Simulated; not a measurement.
# HoCu2Si2, r2SCAN: a self-consistent calculation at fixed positions

Program: an electronic-structure code (development build), plane waves with its own PAW datasets. The cell is a known structure type with other elements put in, at an estimated volume. It was generated, and needn't be a real material.

## Input

Lengths are in Å, energies in eV and positions fractional. Keys for the starting density, mixing and convergence are left out.

```yaml
crystal:
  lattice:
    - [0.0, 4.04561884, 0.0]
    - [4.04561884, 0.0, 0.0]
    - [2.02280892, 2.02280892, -4.84674675]
  atoms:
    - { symbol: Ho, position: [0.0, 0.0, 0.0], spin: 4.0 }
    - { symbol: Cu, position: [0.75, 0.25, 0.5], spin: -1.0 }
    - { symbol: Cu, position: [0.25, 0.75, 0.5], spin: 1.0 }
    - { symbol: Si, position: [0.368, 0.368, 0.264] }
    - { symbol: Si, position: [0.632, 0.632, 0.736] }
kpoints:
  mp_grid: { grid: [5, 5, 4], shift: [0.5, 0.5, 0.0] }
magnetization:
  spin_polarized: true
scf:
  occupations: { method: fermi_dirac, width: 0.0103 }
hamiltonian:
  pseudopotentials: { kind: paw }
  xc: r2scan
basis:
  ecutwfc: 500
```

## Result

- Free energy: -25875.3552 eV per cell, -5175.0710 eV per atom (its zero depends on the PAW datasets)
- Energy extrapolated to zero smearing: -25875.3547 eV per cell
- Valence electrons: 67
- k-points at the start of the run: 33
- Spin: collinear
- Total spin moment of the cell: about 3.9 μB

Electrons near each atom are the smooth valence density's integral over a sphere (radii in Å: Ho 1.40, Cu 1.40, Si 1.40). The spheres may overlap, only waves up to 11 Å⁻¹ are summed, and the values aren't ionic charges. The spin moments are the program's own, from other spheres that don't overlap.

| Atom | Electrons | Spin moment, μB |
|---|---|---|
| Ho 1 | 18.72 | 3.93 |
| Cu 2 | 18.95 | -0.01 |
| Cu 3 | 18.95 | -0.01 |
| Si 4 | 3.59 | -0.01 |
| Si 5 | 3.59 | -0.01 |

Long-wave Fourier components of the smooth valence density, as its integral over the cell times exp(-iG·r), in electrons:

| h k l | d, Å | Re | Im |
|---|---|---|---|
| 0 0 1 | 4.847 | -17.3 | 0.00 |
| 0 1 0 | 3.733 | 12.9 | 0.00 |
| 0 1 1 | 3.733 | 12.9 | 0.00 |
| 1 0 0 | 3.733 | 12.9 | 0.00 |
| 1 0 1 | 3.733 | 12.9 | 0.00 |
| 1 1 1 | 2.861 | -13.8 | 0.00 |
| 1 -1 0 | 2.861 | -13.8 | 0.00 |
| 0 1 2 | 2.525 | 12.6 | 0.00 |
| 0 1 -1 | 2.525 | 12.6 | 0.00 |
| 1 0 2 | 2.525 | 12.6 | 0.00 |
| 1 0 -1 | 2.525 | 12.6 | 0.00 |
| 1 1 0 | 2.464 | 37.6 | 0.00 |
| 1 1 2 | 2.464 | 37.6 | 0.00 |
| 1 -1 1 | 2.464 | 37.6 | 0.00 |

This state isn't known to be the ground state. An open f shell has many self-consistent states, and a run often ends in a higher one.
